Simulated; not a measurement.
# Rb3Au3Sb2, r2SCAN: a self-consistent calculation at fixed positions

Program: an electronic-structure code (development build), plane waves with its own PAW datasets. The cell is a crystal's, with a point defect. It was generated, and needn't be a real material.

## Input

Lengths are in Å, energies in eV and positions fractional. Keys for the starting density, mixing and convergence are left out.

```yaml
crystal:
  lattice:
    - [3.253828, 5.900544, -0.120483]
    - [-3.1558, 5.843948, -0.145037]
    - [-3.160922, 1.75709, 7.210806]
  atoms:
    - { symbol: Rb, position: [0.484403, 0.010502, 0.505499] }
    - { symbol: Au, position: [0.077927, 0.83009, 0.238904] }
    - { symbol: Rb, position: [0.916471, 0.169747, 0.762559] }
    - { symbol: Au, position: [0.503903, 0.512525, 0.999684] }
    - { symbol: Rb, position: [0.000773, 0.494416, 0.006535] }
    - { symbol: Au, position: [0.512961, 0.006422, 0.995626] }
    - { symbol: Sb, position: [0.238792, 0.533043, 0.726221] }
    - { symbol: Sb, position: [0.74838, 0.501799, 0.262874] }
kpoints:
  mp_grid: { grid: [4, 4, 3], shift: [0.5, 0.5, 0.5] }
magnetization:
  spin_polarized: false
scf:
  occupations: { method: fermi_dirac }
  lower_state_search: "off"
hamiltonian:
  pseudopotentials: { kind: paw }
  xc: r2scan
basis:
  ecutwfc: 500
```

## Result

- Free energy: -62322.3103 eV per cell, -7790.2888 eV per atom (its zero depends on the PAW datasets)
- Energy extrapolated to zero smearing: -62322.2685 eV per cell
- Valence electrons: 114
- k-points at the start of the run: 24
- Spin: not polarised

Electrons near each atom are the smooth valence density's integral over a sphere (radii in Å: Rb 1.40, Au 1.40, Sb 1.40). The spheres may overlap, only waves up to 11 Å⁻¹ are summed, and the values aren't ionic charges.

| Atom | Electrons |
|---|---|
| Rb 1 | 7.43 |
| Au 2 | 17.68 |
| Rb 3 | 7.47 |
| Au 4 | 17.85 |
| Rb 5 | 7.66 |
| Au 6 | 17.82 |
| Sb 7 | 13.14 |
| Sb 8 | 13.15 |

Long-wave Fourier components of the smooth valence density, as its integral over the cell times exp(-iG·r), in electrons:

| h k l | d, Å | Re | Im |
|---|---|---|---|
| 0 0 1 | 7.261 | 33.6 | -9.56 |
| 1 1 0 | 5.732 | 7.89 | 5.35 |
| 1 0 0 | 5.464 | -11.4 | -3.34 |
| 0 1 1 | 5.371 | 8.13 | -2.44 |
| 1 1 1 | 5.068 | -10.9 | -6.74 |
| 1 0 -1 | 5.058 | -31.0 | 11.4 |
| 0 1 0 | 5.029 | -13.2 | 11.0 |
| 1 1 -1 | 4.087 | 12.0 | 6.07 |
| 1 0 1 | 3.897 | -4.36 | -5.36 |
| 0 1 2 | 3.843 | 14.2 | -8.22 |
| 0 0 2 | 3.631 | -1.12 | -2.37 |
| 0 1 -1 | 3.485 | -20.8 | 3.91 |
| 1 0 -2 | 3.479 | -36.8 | 6.46 |
| 1 1 2 | 3.423 | -20.0 | -5.61 |

This state isn't known to be the ground state.
